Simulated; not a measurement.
# LaMg3, PBE: a self-consistent calculation at fixed positions

Program: an electronic-structure code (development build), plane waves with its own PAW datasets. The cell is a known structure type with other elements put in, then strained and with its atoms displaced. It was generated, and needn't be a real material.

## Input

Lengths are in Å, energies in eV and positions fractional. Keys for the starting density, mixing and convergence are left out.

```yaml
crystal:
  lattice:
    - [0.001288, 3.707785, 3.711274]
    - [3.707574, -0.000773, 3.713334]
    - [3.704004, 3.706276, 0.002797]
  atoms:
    - { symbol: La, position: [0.996372, 0.911938, 0.082006] }
    - { symbol: Mg, position: [0.263565, 0.27816, 0.29315] }
    - { symbol: Mg, position: [0.695561, 0.749842, 0.834949] }
    - { symbol: Mg, position: [0.547741, 0.440484, 0.417014] }
kpoints:
  mp_grid: { grid: [4, 4, 4], shift: [0.5, 0.5, 0.5] }
magnetization:
  spin_polarized: false
scf:
  occupations: { method: fermi_dirac }
  lower_state_search: "off"
hamiltonian:
  pseudopotentials: { kind: paw }
  xc: pbe
basis:
  ecutwfc: 420
```

## Result

- Free energy: -12020.1158 eV per cell, -3005.0290 eV per atom (its zero depends on the PAW datasets)
- Energy extrapolated to zero smearing: -12020.0715 eV per cell
- Valence electrons: 41
- k-points at the start of the run: 32
- Spin: not polarised

Electrons near each atom are the smooth valence density's integral over a sphere (radii in Å: La 1.40, Mg 1.40). The spheres may overlap, only waves up to 11 Å⁻¹ are summed, and the values aren't ionic charges.

| Atom | Electrons |
|---|---|
| La 1 | 8.35 |
| Mg 2 | 9.07 |
| Mg 3 | 9.03 |
| Mg 4 | 9.04 |

Long-wave Fourier components of the smooth valence density, as its integral over the cell times exp(-iG·r), in electrons:

| h k l | d, Å | Re | Im |
|---|---|---|---|
| 0 1 0 | 4.284 | -3.68 | 0.51 |
| 1 1 1 | 4.283 | 2.21 | -5.22 |
| 1 0 0 | 4.281 | -4.89 | 2.11 |
| 0 0 1 | 4.278 | 0.42 | -8.10 |
| 1 1 0 | 3.711 | -2.51 | 2.94 |
| 1 0 1 | 3.707 | -2.57 | 3.34 |
| 0 1 1 | 3.705 | -3.42 | 13.6 |
| 1 2 1 | 2.624 | 17.7 | 1.63 |
| 2 1 1 | 2.623 | 21.3 | -0.65 |
| 0 1 -1 | 2.623 | 20.3 | 5.66 |
| 1 -1 0 | 2.622 | 20.6 | -2.78 |
| 1 0 -1 | 2.620 | 17.9 | 2.99 |
| 1 1 2 | 2.620 | 15.2 | -4.55 |
| 1 2 0 | 2.238 | 0.07 | -0.97 |

This state isn't known to be the ground state.
